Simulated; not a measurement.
# O8Nb2La2, a composed functional: a self-consistent calculation at fixed positions

Program: an electronic-structure code (development build), plane waves with its own PAW datasets. The cell is a known structure type with other elements put in, at an estimated volume. It was generated, and needn't be a real material.

## Input

Lengths are in Å, energies in eV and positions fractional. Keys for the starting density, mixing and convergence are left out.

```yaml
crystal:
  lattice:
    - [-0.41014269, 0.0, 5.12217244]
    - [5.46387746, 0.0, 0.0]
    - [2.52686739, 5.63347328, 2.56108622]
  atoms:
    - { symbol: O, position: [0.0123, 0.2075, 0.0646] }
    - { symbol: O, position: [0.4231, 0.7279, 0.0646] }
    - { symbol: O, position: [0.9877, 0.7925, 0.9354] }
    - { symbol: O, position: [0.5769, 0.2721, 0.9354] }
    - { symbol: O, position: [0.2838, 0.9447, 0.4136] }
    - { symbol: O, position: [0.8026, 0.6417, 0.4136] }
    - { symbol: O, position: [0.7162, 0.0553, 0.5864] }
    - { symbol: O, position: [0.1974, 0.3583, 0.5864] }
    - { symbol: Nb, position: [0.1461, 0.8961, 0.2078] }
    - { symbol: Nb, position: [0.8539, 0.1039, 0.7922] }
    - { symbol: La, position: [0.6207, 0.3707, 0.2586] }
    - { symbol: La, position: [0.3793, 0.6293, 0.7414] }
kpoints:
  mp_grid: { grid: [4, 4, 3], shift: [0.5, 0.0, 0.5] }
magnetization:
  spin_polarized: false
scf:
  occupations: { method: fermi_dirac }
  lower_state_search: "off"
hamiltonian:
  pseudopotentials: { kind: paw }
  xc:
    exchange: { pbe: { weight: 1.0, kappa: 0.867, mu: 0.1034 } }
    correlation: lyp
basis:
  ecutwfc: 420
```

## Result

- Free energy: -25678.0221 eV per cell, -2139.8352 eV per atom (its zero depends on the PAW datasets)
- Energy extrapolated to zero smearing: -25678.0221 eV per cell
- Valence electrons: 96
- k-points at the start of the run: 24
- Spin: not polarised

Electrons near each atom are the smooth valence density's integral over a sphere (radii in Å: O 0.95, Nb 1.40, La 1.40). The spheres may overlap, only waves up to 11 Å⁻¹ are summed, and the values aren't ionic charges.

| Atom | Electrons |
|---|---|
| O 1 | 5.75 |
| O 2 | 5.75 |
| O 3 | 5.75 |
| O 4 | 5.75 |
| O 5 | 5.77 |
| O 6 | 5.77 |
| O 7 | 5.77 |
| O 8 | 5.77 |
| Nb 9 | 12.31 |
| Nb 10 | 12.31 |
| La 11 | 8.30 |
| La 12 | 8.30 |

Long-wave Fourier components of the smooth valence density, as its integral over the cell times exp(-iG·r), in electrons:

| h k l | d, Å | Re | Im |
|---|---|---|---|
| 0 0 1 | 5.633 | 5.92 | 0.00 |
| 0 1 1 | 4.904 | 10.2 | 0.00 |
| 0 1 0 | 4.904 | 10.2 | 0.00 |
| 1 0 0 | 4.663 | 3.82 | 0.00 |
| 1 0 1 | 4.663 | -3.82 | 0.00 |
| 1 -1 1 | 3.201 | -23.9 | 0.00 |
| 1 -1 -1 | 3.201 | 23.9 | 0.00 |
| 0 1 2 | 3.092 | -5.56 | 0.00 |
| 0 1 -1 | 3.092 | -5.56 | 0.00 |
| 1 0 2 | 3.029 | -9.12 | 0.00 |
| 1 0 -1 | 3.029 | 9.12 | 0.00 |
| 1 1 0 | 3.028 | 20.9 | 0.00 |
| 1 1 2 | 3.028 | -20.9 | 0.00 |
| 0 0 2 | 2.817 | 2.01 | 0.00 |

This state isn't known to be the ground state.
